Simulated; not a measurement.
# Li2, PBE: a self-consistent calculation at fixed positions

Program: an electronic-structure code (development build), plane waves with its own PAW datasets. The system is an isolated atom, molecule or cluster in a periodic box.

## Input

Lengths are in Å, energies in eV and positions fractional. Keys for the starting density, mixing and convergence are left out.

```yaml
crystal:
  lattice:
    - [12.035582, 0.0, 0.0]
    - [0.0, 12.536938, 0.0]
    - [0.0, 0.0, 11.675335]
  atoms:
    - { symbol: Li, position: [0.445986327, 0.567347932, 0.520042462], spin: 2.0 }
    - { symbol: Li, position: [0.554013673, 0.432652068, 0.479957538] }
kpoints:
  mp_grid: { grid: [1, 1, 1], shift: [0.0, 0.0, 0.0] }
magnetization:
  spin_polarized: true
scf:
  occupations: { method: fermi_dirac }
hamiltonian:
  pseudopotentials: { kind: paw }
  xc: pbe
basis:
  ecutwfc: 420
```

## Result

- Free energy: -406.7095 eV per cell, -203.3548 eV per atom (its zero depends on the PAW datasets)
- Energy extrapolated to zero smearing: -406.7091 eV per cell
- Valence electrons: 6
- k-points at the start of the run: 1
- Spin: collinear, with every site's spin moment under 0.01 μB

Electrons near each atom are the smooth valence density's integral over a sphere (radii in Å: Li 1.40). The spheres may overlap, only waves up to 11 Å⁻¹ are summed, and the values aren't ionic charges.

| Atom | Electrons |
|---|---|
| Li 1 | 2.38 |
| Li 2 | 2.38 |

Long-wave Fourier components of the smooth valence density, as its integral over the cell times exp(-iG·r), in electrons:

| h k l | d, Å | Re | Im |
|---|---|---|---|
| 0 1 0 | 12.537 | -5.27 | 0.00 |
| 1 0 0 | 12.036 | -5.37 | 0.00 |
| 0 0 1 | 11.675 | -5.54 | 0.00 |
| 1 1 0 | 8.682 | 5.28 | 0.00 |
| 1 -1 0 | 8.682 | 4.19 | 0.00 |
| 0 1 1 | 8.544 | 4.69 | 0.00 |
| 0 1 -1 | 8.544 | 5.10 | 0.00 |
| 1 0 1 | 8.380 | 5.17 | 0.00 |
| 1 0 -1 | 8.380 | 4.83 | 0.00 |
| 1 1 1 | 6.967 | -4.92 | 0.00 |
| 1 1 -1 | 6.967 | -5.00 | 0.00 |
| 1 -1 1 | 6.967 | -4.24 | 0.00 |
| 1 -1 -1 | 6.967 | -3.57 | 0.00 |
| 0 2 0 | 6.269 | 3.55 | 0.00 |

This state isn't known to be the ground state.
